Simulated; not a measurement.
# LaTe, PBE: a self-consistent calculation at fixed positions

Program: an electronic-structure code (development build), plane waves with its own PAW datasets. The cell matches entry 9008663 of the Crystallography Open Database, at 0.977 times its volume per atom.

## Input

Lengths are in Å, energies in eV and positions fractional. Keys for the starting density, mixing and convergence are left out.

```yaml
crystal:
  lattice:
    - [0.0, 3.17929731, 3.17929731]
    - [3.17929731, 0.0, 3.17929731]
    - [3.17929731, 3.17929731, 0.0]
  atoms:
    - { symbol: La, position: [0.0, 0.0, 0.0] }
    - { symbol: Te, position: [0.5, 0.5, 0.5] }
kpoints:
  mp_grid: { grid: [5, 5, 5], shift: [0.0, 0.0, 0.0] }
magnetization:
  spin_polarized: false
scf:
  occupations: { method: fermi_dirac }
hamiltonian:
  pseudopotentials: { kind: paw }
  xc: pbe
basis:
  ecutwfc: 420
```

## Result

- Free energy: -13233.2257 eV per cell, -6616.6129 eV per atom (its zero depends on the PAW datasets)
- Energy extrapolated to zero smearing: -13233.2038 eV per cell
- Valence electrons: 27
- k-points at the start of the run: 10
- Spin: not polarised

Electrons near each atom are the smooth valence density's integral over a sphere (radii in Å: La 1.40, Te 1.40). The spheres may overlap, only waves up to 11 Å⁻¹ are summed, and the values aren't ionic charges.

| Atom | Electrons |
|---|---|
| La 1 | 8.24 |
| Te 2 | 14.29 |

Long-wave Fourier components of the smooth valence density, as its integral over the cell times exp(-iG·r), in electrons:

| h k l | d, Å | Re | Im |
|---|---|---|---|
| 0 1 0 | 3.671 | -5.65 | 0.00 |
| 1 0 0 | 3.671 | -5.65 | 0.00 |
| 1 1 1 | 3.671 | -5.65 | 0.00 |
| 0 0 1 | 3.671 | -5.65 | 0.00 |
| 0 1 1 | 3.179 | 14.2 | 0.00 |
| 1 0 1 | 3.179 | 14.2 | 0.00 |
| 1 1 0 | 3.179 | 14.2 | 0.00 |
| 1 1 2 | 2.248 | 9.05 | 0.00 |
| 1 -1 0 | 2.248 | 9.05 | 0.00 |
| 0 1 -1 | 2.248 | 9.05 | 0.00 |
| 1 0 -1 | 2.248 | 9.05 | 0.00 |
| 1 2 1 | 2.248 | 9.05 | 0.00 |
| 2 1 1 | 2.248 | 9.05 | 0.00 |
| 1 2 2 | 1.917 | -4.38 | 0.00 |

This state isn't known to be the ground state.
